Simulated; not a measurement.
# Na4O8S2, PBE: a self-consistent calculation at fixed positions

Program: an electronic-structure code (development build), plane waves with its own PAW datasets. The cell is a slab in vacuum. It was generated, and needn't be a real material.

## Input

Lengths are in Å, energies in eV and positions fractional. Keys for the starting density, mixing and convergence are left out.

```yaml
crystal:
  lattice:
    - [5.149362, 0.0, 0.0]
    - [-2.279415, -4.798082, 0.0]
    - [0.0, 0.0, 17.702626]
  atoms:
    - { symbol: Na, position: [0.013734, 0.003647, 0.06481] }
    - { symbol: Na, position: [0.997845, 0.001549, 0.257856] }
    - { symbol: O, position: [0.740429, 0.256046, 0.031691] }
    - { symbol: O, position: [0.247185, 0.743114, 0.227241] }
    - { symbol: O, position: [0.240845, 0.738772, 0.097092] }
    - { symbol: O, position: [0.731103, 0.245611, 0.294781] }
    - { symbol: O, position: [0.757927, 0.655575, 0.356654] }
    - { symbol: O, position: [0.229303, 0.327329, 0.160432] }
    - { symbol: O, position: [0.657247, 0.770538, 0.160359] }
    - { symbol: O, position: [0.331329, 0.224692, 0.357385] }
    - { symbol: Na, position: [0.305957, 0.68157, 0.357426] }
    - { symbol: Na, position: [0.681803, 0.301459, 0.163404] }
    - { symbol: S, position: [0.636801, 0.349536, 0.357411] }
    - { symbol: S, position: [0.337449, 0.639447, 0.163329] }
kpoints:
  mp_grid: { grid: [4, 4, 1], shift: [0.5, 0.0, 0.0] }
magnetization:
  spin_polarized: false
scf:
  occupations: { method: fermi_dirac }
  lower_state_search: "off"
hamiltonian:
  pseudopotentials: { kind: paw }
  xc: pbe
basis:
  ecutwfc: 420
```

## Result

- Free energy: -12287.1539 eV per cell, -877.6539 eV per atom (its zero depends on the PAW datasets)
- Energy extrapolated to zero smearing: -12286.9481 eV per cell
- Valence electrons: 96
- k-points at the start of the run: 8
- Spin: not polarised

Electrons near each atom are the smooth valence density's integral over a sphere (radii in Å: Na 1.40, O 0.95, S 1.32). The spheres may overlap, only waves up to 11 Å⁻¹ are summed, and the values aren't ionic charges.

| Atom | Electrons |
|---|---|
| Na 1 | 8.30 |
| Na 2 | 8.39 |
| O 3 | 5.25 |
| O 4 | 6.05 |
| O 5 | 5.95 |
| O 6 | 6.03 |
| O 7 | 5.93 |
| O 8 | 5.92 |
| O 9 | 5.95 |
| O 10 | 6.01 |
| Na 11 | 8.24 |
| Na 12 | 8.31 |
| S 13 | 9.60 |
| S 14 | 10.45 |

Long-wave Fourier components of the smooth valence density, as its integral over the cell times exp(-iG·r), in electrons:

| h k l | d, Å | Re | Im |
|---|---|---|---|
| 0 0 1 | 17.703 | 15.1 | -72.0 |
| 0 0 2 | 8.851 | -22.8 | -9.56 |
| 0 0 3 | 5.901 | 6.79 | -11.9 |
| 0 1 0 | 4.798 | 0.21 | -1.15 |
| 1 0 0 | 4.651 | -0.26 | -1.12 |
| 0 1 1 | 4.631 | 8.34 | -1.07 |
| 0 1 -1 | 4.631 | 6.05 | -3.64 |
| 1 0 1 | 4.498 | 4.80 | 3.43 |
| 1 0 -1 | 4.498 | 9.99 | -0.22 |
| 0 0 4 | 4.426 | -19.6 | -10.1 |
| 1 -1 0 | 4.419 | -2.31 | -1.08 |
| 1 -1 1 | 4.288 | -2.83 | 5.64 |
| 1 -1 -1 | 4.288 | -2.64 | 4.11 |
| 0 1 2 | 4.218 | 2.83 | -8.24 |

This state isn't known to be the ground state.
